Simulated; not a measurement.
# Nd2Co2HF, r2SCAN: a self-consistent calculation at fixed positions

Program: an electronic-structure code (development build), plane waves with its own PAW datasets. The cell is a known structure type with other elements put in, at an estimated volume. It was generated, and needn't be a real material.

## Input

Lengths are in Å, energies in eV and positions fractional. Keys for the starting density, mixing and convergence are left out.

```yaml
crystal:
  lattice:
    - [-2.05894, 3.057352, 4.397154]
    - [4.117881, 0.0, 0.0]
    - [2.05894, 3.057352, -4.397154]
  atoms:
    - { symbol: Nd, position: [0.19023, 0.69023, 0.80977] }
    - { symbol: Nd, position: [0.80977, 0.30977, 0.19023] }
    - { symbol: Co, position: [0.292, 0.0, 0.292] }
    - { symbol: Co, position: [0.708, 0.0, 0.708] }
    - { symbol: H, position: [0.5, 0.5, 0.5] }
    - { symbol: F, position: [0.0, 0.0, 0.0] }
kpoints:
  mp_grid: { grid: [4, 5, 4], shift: [0.5, 0.0, 0.5] }
magnetization:
  spin_polarized: false
scf:
  occupations: { method: fermi_dirac }
hamiltonian:
  pseudopotentials: { kind: paw }
  xc: r2scan
basis:
  ecutwfc: 500
```

## Result

- Free energy: -25770.8064 eV per cell, -4295.1344 eV per atom (its zero depends on the PAW datasets)
- Energy extrapolated to zero smearing: -25770.4253 eV per cell
- Valence electrons: 70
- k-points at the start of the run: 40 (the crystal's symmetry wasn't imposed)
- Spin: not polarised

Electrons near each atom are the smooth valence density's integral over a sphere (radii in Å: Nd 1.40, Co 1.39, H 0.66, F 0.96). The spheres may overlap, only waves up to 11 Å⁻¹ are summed, and the values aren't ionic charges.

| Atom | Electrons |
|---|---|
| Nd 1 | 11.53 |
| Nd 2 | 11.53 |
| Co 3 | 16.91 |
| Co 4 | 16.91 |
| H 5 | 0.47 |
| F 6 | 6.89 |

Long-wave Fourier components of the smooth valence density, as its integral over the cell times exp(-iG·r), in electrons:

| h k l | d, Å | Re | Im |
|---|---|---|---|
| 0 0 1 | 5.020 | 4.91 | 0.00 |
| 1 0 0 | 5.020 | 4.91 | 0.00 |
| 1 0 -1 | 4.397 | 22.6 | 0.00 |
| 0 1 0 | 3.729 | 26.8 | 0.00 |
| 1 -1 -1 | 3.729 | 26.8 | 0.00 |
| 0 1 1 | 3.416 | -16.0 | 0.00 |
| 1 -1 0 | 3.416 | -16.0 | 0.00 |
| 1 0 1 | 3.057 | -2.80 | 0.00 |
| 0 1 -1 | 2.697 | 7.72 | 0.01 |
| 1 1 0 | 2.697 | 7.72 | 0.01 |
| 2 -1 -1 | 2.697 | 7.72 | -0.01 |
| 1 -1 -2 | 2.697 | 7.72 | -0.01 |
| 1 0 -2 | 2.643 | -11.6 | 0.00 |
| 2 0 -1 | 2.643 | -11.6 | 0.00 |

This state isn't known to be the ground state.
